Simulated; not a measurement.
# Cu4Te5MgHf2, PBE: a self-consistent calculation at fixed positions

Program: an electronic-structure code (development build), plane waves with its own PAW datasets. The cell is a crystal's, with a point defect. It was generated, and needn't be a real material.

## Input

Lengths are in Å, energies in eV and positions fractional. Keys for the starting density, mixing and convergence are left out.

```yaml
crystal:
  lattice:
    - [-0.001738, 3.866802, 0.001803]
    - [9.623219, -1.937728, -0.004083]
    - [0.859641, -0.003569, -6.824495]
  atoms:
    - { symbol: Cu, position: [0.942616, 0.888599, 0.156436] }
    - { symbol: Cu, position: [0.069046, 0.102583, 0.828113] }
    - { symbol: Te, position: [0.431135, 0.837143, 0.380493] }
    - { symbol: Te, position: [0.628252, 0.149531, 0.648743] }
    - { symbol: Te, position: [0.25546, 0.520546, 0.794776] }
    - { symbol: Te, position: [0.783289, 0.518572, 0.197102] }
    - { symbol: Cu, position: [0.293117, 0.571908, 0.431311] }
    - { symbol: Cu, position: [0.725023, 0.433492, 0.566348] }
    - { symbol: Te, position: [0.952517, 0.832871, 0.815749] }
    - { symbol: Mg, position: [0.092753, 0.157304, 0.197121] }
    - { symbol: Hf, position: [0.370618, 0.720158, 0.042502] }
    - { symbol: Hf, position: [0.63039, 0.299086, 0.935084] }
kpoints:
  mp_grid: { grid: [5, 2, 3], shift: [0.5, 0.0, 0.5] }
magnetization:
  spin_polarized: false
scf:
  occupations: { method: fermi_dirac }
  lower_state_search: "off"
hamiltonian:
  pseudopotentials: { kind: paw }
  xc: pbe
basis:
  ecutwfc: 420
```

## Result

- Free energy: -94766.8232 eV per cell, -7897.2353 eV per atom (its zero depends on the PAW datasets)
- Energy extrapolated to zero smearing: -94766.7382 eV per cell
- Valence electrons: 218
- k-points at the start of the run: 16
- Spin: not polarised

Electrons near each atom are the smooth valence density's integral over a sphere (radii in Å: Cu 1.40, Te 1.40, Mg 1.40, Hf 1.40). The spheres may overlap, only waves up to 11 Å⁻¹ are summed, and the values aren't ionic charges.

| Atom | Electrons |
|---|---|
| Cu 1 | 18.94 |
| Cu 2 | 19.11 |
| Te 3 | 14.34 |
| Te 4 | 14.50 |
| Te 5 | 14.37 |
| Te 6 | 14.37 |
| Cu 7 | 18.88 |
| Cu 8 | 18.71 |
| Te 9 | 14.45 |
| Mg 10 | 8.98 |
| Hf 11 | 24.42 |
| Hf 12 | 24.11 |

Long-wave Fourier components of the smooth valence density, as its integral over the cell times exp(-iG·r), in electrons:

| h k l | d, Å | Re | Im |
|---|---|---|---|
| 0 1 0 | 9.546 | -17.1 | 11.6 |
| 0 0 1 | 6.824 | 28.8 | 10.1 |
| 0 1 1 | 5.913 | 57.1 | 6.62 |
| 0 1 -1 | 5.249 | -18.6 | 1.13 |
| 0 2 0 | 4.773 | -3.47 | 0.56 |
| 0 2 1 | 4.164 | -29.6 | 3.41 |
| 1 -1 0 | 3.790 | -4.92 | -2.71 |
| 1 0 0 | 3.789 | -3.41 | 1.52 |
| 0 2 -1 | 3.700 | -48.5 | 5.47 |
| 0 0 2 | 3.412 | 2.67 | 5.52 |
| 1 -1 -1 | 3.350 | 8.93 | -5.58 |
| 0 1 2 | 3.349 | -25.6 | 3.39 |
| 1 0 1 | 3.347 | 6.78 | -1.17 |
| 1 -2 0 | 3.306 | 67.5 | 0.90 |

This state isn't known to be the ground state.
